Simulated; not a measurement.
# PdCoO2, r2SCAN: a self-consistent calculation at fixed positions

Program: an electronic-structure code (development build), plane waves with its own PAW datasets. The cell matches entry 4515175 of the Crystallography Open Database, at 1.020 times its volume per atom.

## Input

Lengths are in Å, energies in eV and positions fractional. Keys for the starting density, mixing and convergence are left out.

```yaml
crystal:
  lattice:
    - [1.43176604, 0.82662974, 5.9988229]
    - [-1.43176604, 0.82662974, 5.9988229]
    - [0.0, -1.65325949, 5.9988229]
  atoms:
    - { symbol: Pd, position: [0.0, 0.0, 0.0] }
    - { symbol: Co, position: [0.5, 0.5, 0.5] }
    - { symbol: O, position: [0.11215, 0.11215, 0.11215] }
    - { symbol: O, position: [0.88785, 0.88785, 0.88785] }
kpoints:
  mp_grid: { grid: [7, 7, 7], shift: [0.0, 0.0, 0.0] }
magnetization:
  spin_polarized: true
scf:
  occupations: { method: tetrahedron }
hamiltonian:
  pseudopotentials: { kind: paw }
  xc: r2scan
basis:
  ecutwfc: 500
```

## Result

- Free energy: -13253.4969 eV per cell, -3313.3742 eV per atom (its zero depends on the PAW datasets)
- Valence electrons: 47
- k-points at the start of the run: 44
- Spin: collinear, with every site's spin moment under 0.01 μB

Electrons near each atom are the smooth valence density's integral over a sphere (radii in Å: Pd 1.40, Co 1.39, O 0.95). The spheres may overlap, only waves up to 11 Å⁻¹ are summed, and the values aren't ionic charges.

| Atom | Electrons |
|---|---|
| Pd 1 | 17.36 |
| Co 2 | 17.72 |
| O 3 | 5.75 |
| O 4 | 5.75 |

Long-wave Fourier components of the smooth valence density, as its integral over the cell times exp(-iG·r), in electrons:

| h k l | d, Å | Re | Im |
|---|---|---|---|
| 1 1 1 | 5.999 | -5.30 | 0.00 |
| 2 2 2 | 2.999 | 20.0 | 0.00 |
| 0 0 1 | 2.457 | 4.21 | 0.00 |
| 0 1 0 | 2.457 | 4.21 | 0.00 |
| 1 0 0 | 2.457 | 4.21 | 0.00 |
| 1 0 1 | 2.391 | 21.4 | 0.00 |
| 0 1 1 | 2.391 | 21.4 | 0.00 |
| 1 1 0 | 2.391 | 21.4 | 0.00 |
| 1 1 2 | 2.172 | 12.2 | 0.00 |
| 2 1 1 | 2.172 | 12.2 | 0.00 |
| 1 2 1 | 2.172 | 12.2 | 0.00 |
| 2 1 2 | 2.042 | -7.79 | 0.00 |
| 1 2 2 | 2.042 | -7.79 | 0.00 |
| 2 2 1 | 2.042 | -7.79 | 0.00 |

This state isn't known to be the ground state.
